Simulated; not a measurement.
# Cr2O4, r2SCAN +U with spin-orbit coupling: a self-consistent calculation at fixed positions

Program: an electronic-structure code (development build), plane waves with its own PAW datasets. The cell is a known structure type with other elements put in, at an estimated volume. It was generated, and needn't be a real material.

## Input

Lengths are in Å, energies in eV and positions fractional. Keys for the starting density, mixing and convergence are left out.

```yaml
crystal:
  lattice:
    - [4.46269709, 0.0, 0.0]
    - [0.0, 4.46269709, 0.0]
    - [0.0, 0.0, 2.93356141]
  atoms:
    - { symbol: Cr, position: [0.0, 0.0, 0.0] }
    - { symbol: Cr, position: [0.5, 0.5, 0.5] }
    - { symbol: O, position: [0.304, 0.304, 0.0] }
    - { symbol: O, position: [0.696, 0.696, 0.0] }
    - { symbol: O, position: [0.804, 0.196, 0.5] }
    - { symbol: O, position: [0.196, 0.804, 0.5] }
kpoints:
  mp_grid: { grid: [4, 4, 6], shift: [0.5, 0.5, 0.5] }
magnetization:
  noncollinear: true
  spin_orbit: true
scf:
  occupations: { method: gaussian, width: 0.0153 }
hamiltonian:
  pseudopotentials: { kind: paw_fr }
  xc: r2scan
  hubbard:
    projectors: all-electron-ortho-atomic
    sites: [{ species: Cr, l: d, u: 7.25, j: 0.6 }]
basis:
  ecutwfc: 500
```

## Result

- Free energy: -9025.4757 eV per cell, -1504.2459 eV per atom (its zero depends on the PAW datasets)
- Energy extrapolated to zero smearing: -9025.4757 eV per cell
- Valence electrons: 52
- k-points at the start of the run: 9
- Spin: spinor wavefunctions, with every site's spin moment under 0.01 μB

Electrons near each atom are the smooth valence density's integral over a sphere (radii in Å: Cr 1.40, O 0.95). The spheres may overlap, only waves up to 11 Å⁻¹ are summed, and the values aren't ionic charges.

| Atom | Electrons |
|---|---|
| Cr 1 | 14.40 |
| Cr 2 | 14.40 |
| O 3 | 5.79 |
| O 4 | 5.79 |
| O 5 | 5.79 |
| O 6 | 5.79 |

Eigenvalues of the Hubbard occupation matrices (spin and orbital together):

- Cr 1 3d: 0.14 0.14 0.20 0.20 0.32 0.32 0.41 0.41 0.98 0.98
- Cr 2 3d: 0.14 0.14 0.20 0.20 0.32 0.32 0.41 0.41 0.98 0.98

Long-wave Fourier components of the smooth valence density, as its integral over the cell times exp(-iG·r), in electrons:

| h k l | d, Å | Re | Im |
|---|---|---|---|
| 1 1 0 | 3.156 | 20.8 | 0.00 |
| 1 -1 0 | 3.156 | 20.8 | 0.00 |
| 0 1 1 | 2.451 | 10.6 | 0.00 |
| 0 1 -1 | 2.451 | 10.6 | 0.00 |
| 1 0 1 | 2.451 | 10.6 | 0.00 |
| 1 0 -1 | 2.451 | 10.6 | 0.00 |
| 0 2 0 | 2.231 | 3.76 | 0.00 |
| 2 0 0 | 2.231 | 3.76 | 0.00 |
| 1 1 1 | 2.149 | -11.8 | 0.00 |
| 1 1 -1 | 2.149 | -11.8 | 0.00 |
| 1 -1 1 | 2.149 | 11.8 | 0.00 |
| 1 -1 -1 | 2.149 | 11.8 | 0.00 |
| 1 2 0 | 1.996 | 7.30 | 0.00 |
| 1 -2 0 | 1.996 | -7.30 | 0.00 |

A later search on this cell and these settings reached a lower state, so the state above isn't the ground state.
